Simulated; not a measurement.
# Ti2S4, r2SCAN: a self-consistent calculation at fixed positions

Program: an electronic-structure code (development build), plane waves with its own PAW datasets. The cell is a known structure type with other elements put in, at an estimated volume. It was generated, and needn't be a real material.

## Input

Lengths are in Å, energies in eV and positions fractional. Keys for the starting density, mixing and convergence are left out.

```yaml
crystal:
  lattice:
    - [1.694138, 2.934337, 0.0]
    - [5.082414, -2.934337, 0.0]
    - [0.0, 0.0, 5.753171]
  atoms:
    - { symbol: Ti, position: [0.0, 0.0, 0.0], spin: 1.0 }
    - { symbol: Ti, position: [0.5, 0.5, 0.0], spin: 1.0 }
    - { symbol: S, position: [0.0, 0.3333, 0.2552], spin: 0.0 }
    - { symbol: S, position: [0.5, 0.8333, 0.2552], spin: 0.0 }
    - { symbol: S, position: [0.0, 0.6667, 0.7448], spin: 0.0 }
    - { symbol: S, position: [0.5, 0.1667, 0.7448], spin: 0.0 }
kpoints:
  mp_grid: { grid: [5, 3, 3], shift: [0.0, 0.0, 0.0] }
magnetization:
  spin_polarized: true
scf:
  occupations: { method: fermi_dirac }
hamiltonian:
  pseudopotentials: { kind: paw }
  xc: r2scan
basis:
  ecutwfc: 500
```

## Result

- Free energy: -8640.8731 eV per cell, -1440.1455 eV per atom (its zero depends on the PAW datasets)
- Energy extrapolated to zero smearing: -8640.8488 eV per cell
- Valence electrons: 48
- k-points at the start of the run: 15
- Spin: collinear, with every site's spin moment under 0.01 μB

Electrons near each atom are the smooth valence density's integral over a sphere (radii in Å: Ti 1.40, S 1.32). The spheres may overlap, only waves up to 11 Å⁻¹ are summed, and the values aren't ionic charges.

| Atom | Electrons |
|---|---|
| Ti 1 | 10.99 |
| Ti 2 | 10.99 |
| S 3 | 5.37 |
| S 4 | 5.37 |
| S 5 | 5.37 |
| S 6 | 5.37 |

Long-wave Fourier components of the smooth valence density, as its integral over the cell times exp(-iG·r), in electrons:

| h k l | d, Å | Re | Im |
|---|---|---|---|
| 0 0 1 | 5.753 | 19.6 | 0.00 |
| 1 1 0 | 2.934 | 9.06 | 0.00 |
| 1 -1 0 | 2.934 | 9.06 | 0.00 |
| 0 2 0 | 2.934 | 9.06 | 0.00 |
| 0 0 2 | 2.877 | 4.20 | 0.00 |
| 1 1 1 | 2.614 | 5.88 | 0.00 |
| 1 1 -1 | 2.614 | 19.7 | 0.00 |
| 1 -1 1 | 2.614 | 19.7 | 0.00 |
| 1 -1 -1 | 2.614 | 5.88 | 0.00 |
| 0 2 1 | 2.614 | 19.7 | 0.00 |
| 0 2 -1 | 2.614 | 5.89 | 0.00 |
| 1 1 2 | 2.054 | 11.6 | 0.00 |
| 1 1 -2 | 2.054 | 11.8 | 0.00 |
| 1 -1 2 | 2.054 | 11.8 | 0.00 |

This state isn't known to be the ground state.
